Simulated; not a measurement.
# Br6Zr2, r2SCAN: a self-consistent calculation at fixed positions

Program: an electronic-structure code (development build), plane waves with its own PAW datasets. The cell is a known structure type with other elements put in, at an estimated volume. It was generated, and needn't be a real material.

## Input

Lengths are in Å, energies in eV and positions fractional. Keys for the starting density, mixing and convergence are left out.

```yaml
crystal:
  lattice:
    - [6.708214, 0.0, 0.0]
    - [-3.354107, 5.80949, 0.0]
    - [-3.354107, 1.936497, 6.236532]
  atoms:
    - { symbol: Br, position: [0.07123, 0.58246, 0.24936] }
    - { symbol: Br, position: [0.41754, 0.23941, 0.24936] }
    - { symbol: Br, position: [0.76059, 0.92877, 0.24936] }
    - { symbol: Br, position: [0.92877, 0.41754, 0.75064] }
    - { symbol: Br, position: [0.58246, 0.76059, 0.75064] }
    - { symbol: Br, position: [0.23941, 0.07123, 0.75064] }
    - { symbol: Zr, position: [0.16627, 0.83373, 0.49881] }
    - { symbol: Zr, position: [0.83373, 0.16627, 0.50119] }
kpoints:
  mp_grid: { grid: [3, 3, 3], shift: [0.0, 0.0, 0.0] }
magnetization:
  spin_polarized: false
scf:
  occupations: { method: fermi_dirac, width: 0.0105 }
  lower_state_search: "off"
hamiltonian:
  pseudopotentials: { kind: paw }
  xc: r2scan
basis:
  ecutwfc: 500
```

## Result

- Free energy: -25159.1202 eV per cell, -3144.8900 eV per atom (its zero depends on the PAW datasets)
- Energy extrapolated to zero smearing: -25159.1180 eV per cell
- Valence electrons: 66
- k-points at the start of the run: 6
- Spin: not polarised

Electrons near each atom are the smooth valence density's integral over a sphere (radii in Å: Br 1.40, Zr 1.40). The spheres may overlap, only waves up to 11 Å⁻¹ are summed, and the values aren't ionic charges.

| Atom | Electrons |
|---|---|
| Br 1 | 6.15 |
| Br 2 | 6.15 |
| Br 3 | 6.15 |
| Br 4 | 6.15 |
| Br 5 | 6.15 |
| Br 6 | 6.15 |
| Zr 7 | 9.89 |
| Zr 8 | 9.89 |

Long-wave Fourier components of the smooth valence density, as the integral over the cell of the density times exp(-iG·r), in electrons:

| h k l | d, Å | Re | Im |
|---|---|---|---|
| 0 0 1 | 6.237 | -19.3 | 0.00 |
| 0 1 0 | 5.548 | 10.3 | 0.00 |
| 1 0 0 | 5.548 | 10.3 | 0.00 |
| 1 -1 -1 | 5.548 | 10.3 | 0.00 |
| 1 0 -1 | 4.935 | -9.30 | 0.00 |
| 0 1 1 | 4.935 | -9.30 | 0.00 |
| 1 -1 0 | 4.935 | -9.30 | 0.00 |
| 1 -1 -2 | 3.643 | -6.58 | 0.00 |
| 0 1 -1 | 3.643 | -6.58 | 0.00 |
| 1 0 1 | 3.643 | -6.58 | 0.00 |
| 1 1 0 | 3.354 | 2.90 | 0.00 |
| 1 -2 -1 | 3.354 | 2.90 | 0.00 |
| 2 -1 -1 | 3.354 | 2.90 | 0.00 |
| 0 1 2 | 3.146 | 5.33 | 0.00 |

This state isn't known to be the ground state.
